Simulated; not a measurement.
# Eu2Cs2Se6Zn2, a composed functional: a self-consistent calculation at fixed positions

Program: an electronic-structure code (development build), plane waves with its own PAW datasets. The cell is disordered. It was generated, and needn't be a real material.

## Input

Lengths are in Å, energies in eV and positions fractional. Keys for the starting density, mixing and convergence are left out.

```yaml
crystal:
  lattice:
    - [7.949669, 0.465887, 0.228227]
    - [1.671396, 7.532916, 1.219185]
    - [0.126184, 0.738827, 7.135719]
  atoms:
    - { symbol: Eu, position: [0.140946, 0.51166, 0.609275] }
    - { symbol: Eu, position: [0.691778, 0.175684, 0.60919] }
    - { symbol: Cs, position: [0.149198, 0.856163, 0.98968] }
    - { symbol: Cs, position: [0.957278, 0.372647, 0.147445] }
    - { symbol: Se, position: [0.573846, 0.722617, 0.197514] }
    - { symbol: Se, position: [0.515568, 0.474413, 0.001405] }
    - { symbol: Se, position: [0.133303, 0.943889, 0.481029] }
    - { symbol: Se, position: [0.722876, 0.587759, 0.559203] }
    - { symbol: Se, position: [0.830232, 0.883548, 0.349795] }
    - { symbol: Se, position: [0.470095, 0.967099, 0.422595] }
    - { symbol: Zn, position: [0.590202, 0.098062, 0.06197] }
    - { symbol: Zn, position: [0.574666, 0.804089, 0.802001] }
kpoints:
  mp_grid: { grid: [3, 3, 3], shift: [0.5, 0.5, 0.0] }
magnetization:
  spin_polarized: false
scf:
  occupations: { method: fermi_dirac }
  lower_state_search: "off"
hamiltonian:
  pseudopotentials: { kind: paw }
  xc:
    exchange: { pbe: { weight: 1.0, kappa: 0.907, mu: 0.2058 } }
    correlation: lda
basis:
  ecutwfc: 420
```

## Result

- Free energy: -68791.0972 eV per cell, -5732.5914 eV per atom (its zero depends on the PAW datasets)
- Energy extrapolated to zero smearing: -68790.6485 eV per cell
- Valence electrons: 172
- k-points at the start of the run: 14
- Spin: not polarised

Electrons near each atom are the smooth valence density's integral over a sphere (radii in Å: Eu 1.40, Cs 1.40, Se 1.40, Zn 1.40). The spheres may overlap, only waves up to 11 Å⁻¹ are summed, and the values aren't ionic charges.

| Atom | Electrons |
|---|---|
| Eu 1 | 14.72 |
| Eu 2 | 14.71 |
| Cs 3 | 6.72 |
| Cs 4 | 6.71 |
| Se 5 | 14.92 |
| Se 6 | 14.88 |
| Se 7 | 14.93 |
| Se 8 | 14.98 |
| Se 9 | 14.97 |
| Se 10 | 14.94 |
| Zn 11 | 11.01 |
| Zn 12 | 11.02 |

Long-wave Fourier components of the smooth valence density, as its integral over the cell times exp(-iG·r), in electrons:

| h k l | d, Å | Re | Im |
|---|---|---|---|
| 1 0 0 | 7.659 | -32.4 | 31.8 |
| 0 1 0 | 7.266 | 13.8 | 30.6 |
| 0 0 1 | 6.930 | -28.4 | -9.54 |
| 1 1 0 | 6.170 | -5.80 | -5.83 |
| 0 1 1 | 5.805 | -7.55 | -28.9 |
| 1 0 -1 | 5.191 | -30.2 | -6.02 |
| 1 1 1 | 5.146 | 8.37 | 5.65 |
| 1 0 1 | 5.088 | -18.1 | 0.60 |
| 1 -1 0 | 4.677 | -2.39 | 6.73 |
| 0 1 -1 | 4.479 | -29.0 | 9.64 |
| 1 -1 -1 | 4.238 | 7.91 | 24.0 |
| 1 1 -1 | 4.210 | 19.8 | -5.88 |
| 2 1 0 | 3.844 | 11.0 | 5.49 |
| 2 0 0 | 3.830 | 12.7 | -51.0 |

This state isn't known to be the ground state.
